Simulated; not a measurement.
# Cu3VSe4, r2SCAN: a self-consistent calculation at fixed positions

Program: an electronic-structure code (development build), plane waves with its own PAW datasets. The cell is strained, with displaced atoms. It was generated, and needn't be a real material.

## Input

Lengths are in Å, energies in eV and positions fractional. Keys for the starting density, mixing and convergence are left out.

```yaml
crystal:
  lattice:
    - [5.491263, 0.034166, -0.106511]
    - [0.034166, 5.622637, -0.2073]
    - [-0.106511, -0.2073, 5.473033]
  atoms:
    - { symbol: Cu, position: [0.016498, 0.504057, 0.499226] }
    - { symbol: Cu, position: [0.495322, 0.008877, 0.501492] }
    - { symbol: Cu, position: [0.491937, 0.497116, 0.002839] }
    - { symbol: V, position: [0.476838, 0.500008, 0.492178] }
    - { symbol: Se, position: [0.26737, 0.241702, 0.251827] }
    - { symbol: Se, position: [0.255329, 0.735063, 0.7524] }
    - { symbol: Se, position: [0.754977, 0.748981, 0.265162] }
    - { symbol: Se, position: [0.739306, 0.261422, 0.759312] }
kpoints:
  mp_grid: { grid: [4, 3, 4], shift: [0.0, 0.5, 0.0] }
magnetization:
  spin_polarized: false
scf:
  occupations: { method: gaussian, width: 0.0254 }
  lower_state_search: "off"
hamiltonian:
  pseudopotentials: { kind: paw }
  xc: r2scan
total_charge: 2
basis:
  ecutwfc: 500
```

## Result

- Free energy: -44743.4615 eV per cell, -5592.9327 eV per atom (its zero depends on the PAW datasets)
- Energy extrapolated to zero smearing: -44743.4594 eV per cell
- Valence electrons: 132
- k-points at the start of the run: 26
- Spin: not polarised

Electrons near each atom are the smooth valence density's integral over a sphere (radii in Å: Cu 1.40, V 1.40, Se 1.40). The spheres may overlap, only waves up to 11 Å⁻¹ are summed, and the values aren't ionic charges.

| Atom | Electrons |
|---|---|
| Cu 1 | 18.66 |
| Cu 2 | 18.61 |
| Cu 3 | 18.69 |
| V 4 | 12.49 |
| Se 5 | 15.17 |
| Se 6 | 15.14 |
| Se 7 | 14.91 |
| Se 8 | 14.96 |

Long-wave Fourier components of the smooth valence density, as its integral over the cell times exp(-iG·r), in electrons:

| h k l | d, Å | Re | Im |
|---|---|---|---|
| 0 1 0 | 5.611 | -30.2 | -0.86 |
| 1 0 0 | 5.488 | -30.8 | -4.71 |
| 0 0 1 | 5.459 | -28.7 | -0.71 |
| 0 1 -1 | 4.066 | -6.22 | 0.28 |
| 1 0 -1 | 3.946 | -6.29 | 2.03 |
| 1 1 0 | 3.943 | -6.27 | 6.83 |
| 1 -1 0 | 3.904 | -6.20 | -0.77 |
| 1 0 1 | 3.798 | -6.39 | 2.50 |
| 0 1 1 | 3.775 | -6.38 | -2.98 |
| 1 1 -1 | 3.325 | 38.2 | -47.9 |
| 1 -1 1 | 3.213 | 32.1 | -46.2 |
| 1 -1 -1 | 3.139 | 35.8 | 44.1 |
| 1 1 1 | 3.082 | 37.9 | 40.6 |
| 0 2 0 | 2.805 | 8.85 | -3.48 |

This state isn't known to be the ground state.
